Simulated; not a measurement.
# KNi2Mo9, r2SCAN: a self-consistent calculation at fixed positions

Program: an electronic-structure code (development build), plane waves with its own PAW datasets. The cell is a known structure type with other elements put in, then strained and with its atoms displaced. It was generated, and needn't be a real material.

## Input

Lengths are in Å, energies in eV and positions fractional. Keys for the starting density, mixing and convergence are left out.

```yaml
crystal:
  lattice:
    - [3.937087, 6.599782, -0.051997]
    - [-3.899254, 6.577939, -0.174508]
    - [0.059035, -0.063016, 3.864747]
  atoms:
    - { symbol: K, position: [0.996751, 0.9915, 0.997046] }
    - { symbol: Ni, position: [0.322599, 0.335368, 0.00306] }
    - { symbol: Ni, position: [0.663479, 0.675312, 0.981493] }
    - { symbol: Mo, position: [0.214105, 0.202471, 0.505384] }
    - { symbol: Mo, position: [0.789677, 0.422636, 0.516391] }
    - { symbol: Mo, position: [0.578261, 0.214787, 0.504726] }
    - { symbol: Mo, position: [0.795546, 0.795374, 0.495132] }
    - { symbol: Mo, position: [0.204654, 0.586494, 0.484359] }
    - { symbol: Mo, position: [0.428175, 0.783945, 0.519356] }
    - { symbol: Mo, position: [0.988677, 0.496655, 0.018152] }
    - { symbol: Mo, position: [0.489488, 0.499099, 0.005147] }
    - { symbol: Mo, position: [0.49976, 0.990952, 0.990639] }
kpoints:
  mp_grid: { grid: [3, 3, 5], shift: [0.0, 0.0, 0.0] }
magnetization:
  spin_polarized: false
scf:
  occupations: { method: tetrahedron }
  lower_state_search: "off"
hamiltonian:
  pseudopotentials: { kind: paw }
  xc: r2scan
basis:
  ecutwfc: 500
```

## Result

- Free energy: -57930.5034 eV per cell, -4827.5419 eV per atom (its zero depends on the PAW datasets)
- Valence electrons: 171
- k-points at the start of the run: 23
- Spin: not polarised

Electrons near each atom are the smooth valence density's integral over a sphere (radii in Å: K 1.40, Ni 1.38, Mo 1.40). The spheres may overlap, only waves up to 11 Å⁻¹ are summed, and the values aren't ionic charges.

| Atom | Electrons |
|---|---|
| K 1 | 7.98 |
| Ni 2 | 18.99 |
| Ni 3 | 19.19 |
| Mo 4 | 12.76 |
| Mo 5 | 12.82 |
| Mo 6 | 12.79 |
| Mo 7 | 12.81 |
| Mo 8 | 12.80 |
| Mo 9 | 12.89 |
| Mo 10 | 13.08 |
| Mo 11 | 13.08 |
| Mo 12 | 13.15 |

Long-wave Fourier components of the smooth valence density, as its integral over the cell times exp(-iG·r), in electrons:

| h k l | d, Å | Re | Im |
|---|---|---|---|
| 1 0 0 | 6.752 | -29.9 | -0.14 |
| 0 1 0 | 6.714 | -29.8 | 2.01 |
| 1 1 0 | 6.586 | -31.3 | -0.25 |
| 1 -1 0 | 3.917 | 20.1 | 1.71 |
| 0 0 1 | 3.862 | 7.43 | 2.26 |
| 2 1 0 | 3.841 | 19.4 | 1.22 |
| 1 2 0 | 3.820 | 18.3 | -0.16 |
| 0 1 -1 | 3.413 | -9.35 | -1.04 |
| 1 1 -1 | 3.381 | -16.5 | -0.51 |
| 2 0 0 | 3.376 | -3.77 | 1.28 |
| 1 0 1 | 3.366 | -12.7 | -3.92 |
| 0 2 0 | 3.357 | -5.03 | 2.24 |
| 1 0 -1 | 3.338 | -7.83 | 2.23 |
| 2 2 0 | 3.293 | -3.22 | 4.77 |

This state isn't known to be the ground state.
